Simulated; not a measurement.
# Rh4Pb2Mn2, PBE: a self-consistent calculation at fixed positions

Program: an electronic-structure code (development build), plane waves with its own PAW datasets. The cell is strained, with displaced atoms. It was generated, and needn't be a real material.

## Input

Lengths are in Å, energies in eV and positions fractional. Keys for the starting density, mixing and convergence are left out.

```yaml
crystal:
  lattice:
    - [-3.090229, 0.083117, 3.106236]
    - [2.973981, -0.019846, 2.989988]
    - [-0.102963, 6.062076, 0.06327]
  atoms:
    - { symbol: Rh, position: [0.042794, 0.506601, 0.212662] }
    - { symbol: Rh, position: [0.532644, 0.003091, 0.753805] }
    - { symbol: Rh, position: [0.01245, 0.448039, 0.787138] }
    - { symbol: Rh, position: [0.474852, 0.00446, 0.264992] }
    - { symbol: Pb, position: [0.027863, 0.996521, 0.502178] }
    - { symbol: Pb, position: [0.554886, 0.471883, 0.96385] }
    - { symbol: Mn, position: [0.035992, 0.989522, 0.973727] }
    - { symbol: Mn, position: [0.477714, 0.47886, 0.500227] }
kpoints:
  mp_grid: { grid: [4, 4, 3], shift: [0.0, 0.0, 0.0] }
magnetization:
  spin_polarized: false
scf:
  occupations: { method: fermi_dirac }
  lower_state_search: "off"
hamiltonian:
  pseudopotentials: { kind: paw }
  xc: pbe
basis:
  ecutwfc: 420
```

## Result

- Free energy: -57214.9458 eV per cell, -7151.8682 eV per atom (its zero depends on the PAW datasets)
- Energy extrapolated to zero smearing: -57214.6782 eV per cell
- Valence electrons: 126
- k-points at the start of the run: 26
- Spin: not polarised

Electrons near each atom are the smooth valence density's integral over a sphere (radii in Å: Rh 1.40, Pb 1.40, Mn 1.40). The spheres may overlap, only waves up to 11 Å⁻¹ are summed, and the values aren't ionic charges.

| Atom | Electrons |
|---|---|
| Rh 1 | 16.56 |
| Rh 2 | 16.84 |
| Rh 3 | 17.06 |
| Rh 4 | 16.58 |
| Pb 5 | 12.57 |
| Pb 6 | 12.90 |
| Mn 7 | 15.06 |
| Mn 8 | 14.71 |

Long-wave Fourier components of the smooth valence density, as its integral over the cell times exp(-iG·r), in electrons:

| h k l | d, Å | Re | Im |
|---|---|---|---|
| 0 0 1 | 6.059 | 5.45 | 5.11 |
| 1 0 0 | 4.379 | 0.17 | -6.92 |
| 0 1 0 | 4.217 | 0.96 | -6.71 |
| 1 0 1 | 3.616 | 5.16 | 3.30 |
| 1 0 -1 | 3.486 | 18.8 | 2.18 |
| 0 1 -1 | 3.477 | -5.10 | -0.90 |
| 0 1 1 | 3.446 | 3.65 | 0.56 |
| 1 1 0 | 3.046 | -6.76 | 0.39 |
| 0 0 2 | 3.029 | -6.03 | 9.09 |
| 1 -1 0 | 3.029 | -7.30 | -1.52 |
| 1 -1 1 | 2.746 | -9.22 | 0.23 |
| 1 1 1 | 2.743 | -1.46 | -0.84 |
| 1 1 -1 | 2.700 | -6.07 | -7.04 |
| 1 -1 -1 | 2.674 | -1.06 | -6.46 |

This state isn't known to be the ground state.
